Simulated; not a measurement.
# NaCdZr2F11, r2SCAN: a self-consistent calculation at fixed positions

Program: an electronic-structure code (development build), plane waves with its own PAW datasets. The cell is a known structure type with other elements put in, at an estimated volume. It was generated, and needn't be a real material.

## Input

Lengths are in Å, energies in eV and positions fractional. Keys for the starting density, mixing and convergence are left out.

```yaml
crystal:
  lattice:
    - [4.530258, 3.360673, 0.0]
    - [4.530258, -3.360673, 0.0]
    - [3.419855, 0.0, -6.956187]
  atoms:
    - { symbol: Na, position: [0.0, 0.0, 0.0] }
    - { symbol: Cd, position: [0.0, 0.0, 0.5] }
    - { symbol: Zr, position: [0.50534, 0.50534, 0.76385] }
    - { symbol: Zr, position: [0.49466, 0.49466, 0.23615] }
    - { symbol: F, position: [0.5, 0.5, 0.5] }
    - { symbol: F, position: [0.3293, 0.6707, 0.0] }
    - { symbol: F, position: [0.6707, 0.3293, 0.0] }
    - { symbol: F, position: [0.2472, 0.2472, 0.3502] }
    - { symbol: F, position: [0.7528, 0.7528, 0.6498] }
    - { symbol: F, position: [0.267, 0.267, 0.8911] }
    - { symbol: F, position: [0.733, 0.733, 0.1089] }
    - { symbol: F, position: [0.222, 0.8098, 0.6862] }
    - { symbol: F, position: [0.1902, 0.778, 0.3138] }
    - { symbol: F, position: [0.778, 0.1902, 0.3138] }
    - { symbol: F, position: [0.8098, 0.222, 0.6862] }
kpoints:
  mp_grid: { grid: [4, 4, 3], shift: [0.5, 0.5, 0.0] }
magnetization:
  spin_polarized: false
scf:
  occupations: { method: fermi_dirac }
  lower_state_search: "off"
hamiltonian:
  pseudopotentials: { kind: paw }
  xc: r2scan
total_charge: -2
basis:
  ecutwfc: 500
```

## Result

- Free energy: -27056.5253 eV per cell, -1803.7684 eV per atom (its zero depends on the PAW datasets)
- Energy extrapolated to zero smearing: -27056.3956 eV per cell
- Valence electrons: 132
- k-points at the start of the run: 16
- Spin: not polarised

Electrons near each atom are the smooth valence density's integral over a sphere (radii in Å: Na 1.40, Cd 1.40, Zr 1.40, F 0.96). The spheres may overlap, only waves up to 11 Å⁻¹ are summed, and the values aren't ionic charges.

| Atom | Electrons |
|---|---|
| Na 1 | 8.48 |
| Cd 2 | 19.38 |
| Zr 3 | 10.75 |
| Zr 4 | 10.75 |
| F 5 | 6.84 |
| F 6 | 6.83 |
| F 7 | 6.83 |
| F 8 | 6.85 |
| F 9 | 6.85 |
| F 10 | 6.82 |
| F 11 | 6.82 |
| F 12 | 6.83 |
| F 13 | 6.83 |
| F 14 | 6.83 |
| F 15 | 6.83 |

Long-wave Fourier components of the smooth valence density, as its integral over the cell times exp(-iG·r), in electrons:

| h k l | d, Å | Re | Im |
|---|---|---|---|
| 0 0 1 | 6.956 | -9.48 | 0.00 |
| 0 1 0 | 5.181 | 0.13 | 0.00 |
| 1 0 0 | 5.181 | 0.13 | 0.00 |
| 0 1 1 | 4.861 | -16.4 | 0.00 |
| 1 0 1 | 4.861 | -16.4 | 0.00 |
| 1 1 1 | 4.474 | -9.19 | 0.00 |
| 1 1 0 | 4.066 | 56.8 | 0.00 |
| 0 1 -1 | 3.688 | -10.5 | 0.00 |
| 1 0 -1 | 3.688 | -10.5 | 0.00 |
| 1 1 2 | 3.519 | 5.85 | 0.00 |
| 0 0 2 | 3.478 | 8.30 | 0.00 |
| 1 -1 0 | 3.361 | 37.7 | 0.00 |
| 0 1 2 | 3.357 | 40.3 | 0.00 |
| 1 0 2 | 3.357 | 40.3 | 0.00 |

This state isn't known to be the ground state.
